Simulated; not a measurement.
# PdCl, B3LYP5: a self-consistent calculation at fixed positions

Program: an electronic-structure code (development build), plane waves with its own PAW datasets. The cell is a known structure type with other elements put in, then strained and with its atoms displaced. It was generated, and needn't be a real material.

## Input

Lengths are in Å, energies in eV and positions fractional. Keys for the starting density, mixing and convergence are left out.

```yaml
crystal:
  lattice:
    - [-0.013371, 2.720417, 2.724071]
    - [2.725684, -0.020335, 2.731035]
    - [2.722483, 2.724179, -0.017133]
  atoms:
    - { symbol: Pd, position: [0.023133, 0.001034, 0.975575], spin: 1.0 }
    - { symbol: Cl, position: [0.205801, 0.264408, 0.23666], spin: 0.0 }
kpoints:
  mp_grid: { grid: [6, 6, 6], shift: [0, 0, 0] }
magnetization:
  spin_polarized: true
scf:
  occupations: { method: fermi_dirac, width: 0.0737 }
hamiltonian:
  pseudopotentials: { kind: paw }
  xc: b3lyp5
basis:
  ecutwfc: 420
```

## Result

- Free energy: -8062.9247 eV per cell, -4031.4624 eV per atom (its zero depends on the PAW datasets)
- Energy extrapolated to zero smearing: -8062.9204 eV per cell
- Valence electrons: 25
- k-points at the start of the run: 112
- Spin: collinear
- Total spin moment of the cell: about 0.4 μB

Electrons near each atom are the smooth valence density's integral over a sphere (radii in Å: Pd 1.40, Cl 1.28). The spheres may overlap, only waves up to 11 Å⁻¹ are summed, and the values aren't ionic charges. The spin moments are the program's own, from other spheres that don't overlap.

| Atom | Electrons | Spin moment, μB |
|---|---|---|
| Pd 1 | 17.41 | 0.28 |
| Cl 2 | 6.47 | 0.08 |

Long-wave Fourier components of the smooth valence density, as its integral over the cell times exp(-iG·r), in electrons:

| h k l | d, Å | Re | Im |
|---|---|---|---|
| 0 1 0 | 3.168 | 11.8 | -3.79 |
| 0 0 1 | 3.163 | 12.3 | -1.85 |
| 1 0 0 | 3.157 | 13.0 | -5.32 |
| 1 1 1 | 3.136 | 11.1 | 3.55 |
| 1 1 0 | 2.736 | 7.74 | -2.24 |
| 1 0 1 | 2.732 | 8.00 | -1.01 |
| 0 1 1 | 2.731 | 7.69 | 1.62 |
| 0 1 -1 | 1.942 | 8.34 | -1.36 |
| 1 -1 0 | 1.937 | 8.13 | -0.54 |
| 1 0 -1 | 1.936 | 7.93 | -1.85 |
| 1 2 1 | 1.929 | 8.36 | 0.18 |
| 1 1 2 | 1.926 | 8.19 | 1.52 |
| 2 1 1 | 1.925 | 7.96 | -0.39 |
| 1 1 -1 | 1.654 | 5.12 | -2.16 |

This state isn't known to be the ground state.
